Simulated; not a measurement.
# FePtLiSn, PBE +U with spin-orbit coupling: a self-consistent calculation at fixed positions

Program: an electronic-structure code (development build), plane waves with its own PAW datasets. The cell is a known structure type with other elements put in, then strained and with its atoms displaced. It was generated, and needn't be a real material.

## Input

Lengths are in Å, energies in eV and positions fractional. Keys for the starting density, mixing and convergence are left out.

```yaml
crystal:
  lattice:
    - [-0.038769, 3.176177, 3.137144]
    - [3.063588, 0.046128, 3.052247]
    - [3.004651, 3.032344, 0.105065]
  atoms:
    - { symbol: Fe, position: [0.480269, 0.53829, 0.509782], spin: 4, spin_axis: [0.70364, 0.71013, 0.0246] }
    - { symbol: Pt, position: [0.327492, 0.329841, 0.138145] }
    - { symbol: Li, position: [0.79866, 0.870939, 0.69341] }
    - { symbol: Sn, position: [0.995305, 0.968134, 0.050354] }
kpoints:
  mp_grid: { grid: [5, 5, 5], shift: [0.5, 0.5, 0.5] }
magnetization:
  noncollinear: true
  spin_orbit: true
scf:
  occupations: { method: cold, width: 0.0205 }
hamiltonian:
  pseudopotentials: { kind: paw_fr }
  xc: pbe
  hubbard:
    projectors: all-electron-ortho-atomic
    sites: [{ species: Fe, l: d, u_eff: 1.26 }]
basis:
  ecutwfc: 420
```

## Result

- Free energy: -23266.9666 eV per cell, -5816.7417 eV per atom (its zero depends on the PAW datasets)
- Energy extrapolated to zero smearing: -23266.9667 eV per cell
- Valence electrons: 51
- k-points at the start of the run: 125
- Spin: spinor wavefunctions
- Total spin moment of the cell: about (-2.1, 1.9, 1.5) μB

Electrons near each atom are the smooth valence density's integral over a sphere (radii in Å: Fe 1.40, Pt 1.40, Li 1.40, Sn 1.40). The spheres may overlap, only waves up to 11 Å⁻¹ are summed, and the values aren't ionic charges. The spin moments are the program's own, under a smooth weight round each atom that overlaps its neighbours', so an atom can show some of a neighbour's spin and they needn't add up to the total.

| Atom | Electrons | Spin moment (x, y, z), μB |
|---|---|---|
| Fe 1 | 15.90 | -1.76, 1.66, 1.29 |
| Pt 2 | 17.54 | -0.18, 0.17, 0.13 |
| Li 3 | 3.47 | -0.03, 0.02, 0.02 |
| Sn 4 | 12.76 | -0.01, 0.01, 0.00 |

Eigenvalues of the Hubbard occupation matrices (spin and orbital together):

- Fe 1 3d: 0.10 0.19 0.28 0.47 0.87 0.95 0.96 0.97 0.98 0.98

Long-wave Fourier components of the smooth valence density, as its integral over the cell times exp(-iG·r), in electrons:

| h k l | d, Å | Re | Im |
|---|---|---|---|
| 1 0 0 | 3.633 | -8.31 | -10.5 |
| 1 1 1 | 3.574 | -0.82 | 11.8 |
| 0 1 0 | 3.502 | -7.50 | -4.55 |
| 0 0 1 | 3.413 | 3.52 | -9.34 |
| 1 0 1 | 3.075 | 6.76 | -4.15 |
| 0 1 1 | 3.052 | 6.65 | -5.87 |
| 1 1 0 | 3.038 | 12.6 | 11.4 |
| 2 1 1 | 2.232 | 21.4 | -7.44 |
| 1 -1 0 | 2.202 | 23.1 | 3.09 |
| 1 2 1 | 2.162 | 19.1 | -9.64 |
| 1 0 -1 | 2.144 | 18.0 | -3.90 |
| 1 1 2 | 2.132 | 21.8 | -2.04 |
| 0 1 -1 | 2.097 | 16.5 | -6.55 |
| 2 0 1 | 1.900 | -2.03 | 1.43 |

This state isn't known to be the ground state.
